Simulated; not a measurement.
# YbMn2Si2, PBE: a self-consistent calculation at fixed positions

Program: an electronic-structure code (development build), plane waves with its own PAW datasets. The cell is a known structure type with other elements put in, at an estimated volume. It was generated, and needn't be a real material.

## Input

Lengths are in Å, energies in eV and positions fractional. Keys for the starting density, mixing and convergence are left out.

```yaml
crystal:
  lattice:
    - [0.0, 3.88700872, 0.0]
    - [3.88700872, 0.0, 0.0]
    - [1.94350387, 1.94350387, -5.097667]
  atoms:
    - { symbol: Yb, position: [0.0, 0.0, 0.0], spin: 1, spin_axis: [0.33558, 0.33558, -0.88021] }
    - { symbol: Mn, position: [0.75, 0.25, 0.5], spin: 4.5, spin_axis: [0.33558, 0.33558, -0.88021] }
    - { symbol: Mn, position: [0.25, 0.75, 0.5], spin: 4.5, spin_axis: [0.33558, 0.33558, -0.88021] }
    - { symbol: Si, position: [0.375, 0.375, 0.25] }
    - { symbol: Si, position: [0.625, 0.625, 0.75] }
kpoints:
  mp_grid: { grid: [5, 5, 4], shift: [0.0, 0.0, 0.5] }
magnetization:
  noncollinear: true
  spin_orbit: false
scf:
  occupations: { method: fermi_dirac }
hamiltonian:
  pseudopotentials: { kind: paw }
  xc: pbe
basis:
  ecutwfc: 420
```

## Result

- Free energy: -22866.9001 eV per cell, -4573.3800 eV per atom (its zero depends on the PAW datasets)
- Energy extrapolated to zero smearing: -22866.8023 eV per cell
- Valence electrons: 62
- k-points at the start of the run: 30
- Spin: spinor wavefunctions
- Total spin moment of the cell: about (1.2, 1.2, -3.2) μB

Electrons near each atom are the smooth valence density's integral over a sphere (radii in Å: Yb 1.40, Mn 1.40, Si 1.40). The spheres may overlap, only waves up to 11 Å⁻¹ are summed, and the values aren't ionic charges. The spin moments are the program's own, under a smooth weight round each atom that overlaps its neighbours', so an atom can show some of a neighbour's spin and they needn't add up to the total.

| Atom | Electrons | Spin moment (x, y, z), μB |
|---|---|---|
| Yb 1 | 22.09 | 0.03, 0.03, -0.08 |
| Mn 2 | 14.94 | 0.58, 0.58, -1.53 |
| Mn 3 | 14.94 | 0.58, 0.58, -1.53 |
| Si 4 | 3.87 | 0.00, 0.00, 0.00 |
| Si 5 | 3.87 | 0.00, 0.00, 0.00 |

Long-wave Fourier components of the smooth valence density, as its integral over the cell times exp(-iG·r), in electrons:

| h k l | d, Å | Re | Im |
|---|---|---|---|
| 0 0 1 | 5.098 | -5.63 | 0.00 |
| 0 1 0 | 3.632 | 15.8 | 0.00 |
| 0 1 1 | 3.632 | 15.8 | 0.00 |
| 1 0 0 | 3.632 | 15.8 | 0.00 |
| 1 0 1 | 3.632 | 15.8 | 0.00 |
| 1 1 1 | 2.748 | -2.48 | 0.00 |
| 1 -1 0 | 2.748 | -2.48 | 0.00 |
| 0 1 2 | 2.558 | 15.7 | 0.00 |
| 0 1 -1 | 2.558 | 15.7 | 0.00 |
| 1 0 2 | 2.558 | 15.7 | 0.00 |
| 1 0 -1 | 2.558 | 15.7 | 0.00 |
| 0 0 2 | 2.549 | 31.9 | 0.00 |
| 1 1 0 | 2.419 | 31.9 | 0.00 |
| 1 1 2 | 2.419 | 31.9 | 0.00 |

This state isn't known to be the ground state.
